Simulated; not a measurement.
# NaWO3, BLYP: a self-consistent calculation at fixed positions

Program: an electronic-structure code (development build), plane waves with its own PAW datasets. The cell matches entry 1010419 of the Crystallography Open Database, at 0.969 times its volume per atom.

## Input

Lengths are in Å, energies in eV and positions fractional. Keys for the starting density, mixing and convergence are left out.

```yaml
crystal:
  lattice:
    - [3.81004541, 0.0, 0.0]
    - [0.0, 3.81004541, 0.0]
    - [0.0, 0.0, 3.81004541]
  atoms:
    - { symbol: Na, position: [0.0, 0.0, 0.0] }
    - { symbol: W, position: [0.5, 0.5, 0.5] }
    - { symbol: O, position: [0.5, 0.5, 0.0] }
    - { symbol: O, position: [0.0, 0.5, 0.5] }
    - { symbol: O, position: [0.5, 0.0, 0.5] }
kpoints:
  mp_grid: { grid: [5, 5, 5], shift: [0.5, 0.5, 0.5] }
magnetization:
  spin_polarized: false
scf:
  occupations: { method: fermi_dirac }
  lower_state_search: "off"
hamiltonian:
  pseudopotentials: { kind: paw }
  xc: blyp
basis:
  ecutwfc: 420
```

## Result

- Free energy: -13609.9819 eV per cell, -2721.9964 eV per atom (its zero depends on the PAW datasets)
- Energy extrapolated to zero smearing: -13609.9725 eV per cell
- Valence electrons: 41
- k-points at the start of the run: 10
- Spin: not polarised

Electrons near each atom are the smooth valence density's integral over a sphere (radii in Å: Na 1.40, W 1.40, O 0.95). The spheres may overlap, only waves up to 11 Å⁻¹ are summed, and the values aren't ionic charges.

| Atom | Electrons |
|---|---|
| Na 1 | 8.26 |
| W 2 | 13.75 |
| O 3 | 5.88 |
| O 4 | 5.88 |
| O 5 | 5.88 |

Long-wave Fourier components of the smooth valence density, as its integral over the cell times exp(-iG·r), in electrons:

| h k l | d, Å | Re | Im |
|---|---|---|---|
| 0 0 1 | 3.810 | -6.78 | 0.00 |
| 0 1 0 | 3.810 | -6.78 | 0.00 |
| 1 0 0 | 3.810 | -6.78 | 0.00 |
| 0 1 1 | 2.694 | 8.47 | 0.00 |
| 0 1 -1 | 2.694 | 8.47 | 0.00 |
| 1 0 1 | 2.694 | 8.47 | 0.00 |
| 1 0 -1 | 2.694 | 8.47 | 0.00 |
| 1 1 0 | 2.694 | 8.47 | 0.00 |
| 1 -1 0 | 2.694 | 8.47 | 0.00 |
| 1 1 1 | 2.200 | 11.3 | 0.00 |
| 1 1 -1 | 2.200 | 11.3 | 0.00 |
| 1 -1 1 | 2.200 | 11.3 | 0.00 |
| 1 -1 -1 | 2.200 | 11.3 | 0.00 |
| 0 0 2 | 1.905 | 17.3 | 0.00 |

This state isn't known to be the ground state.
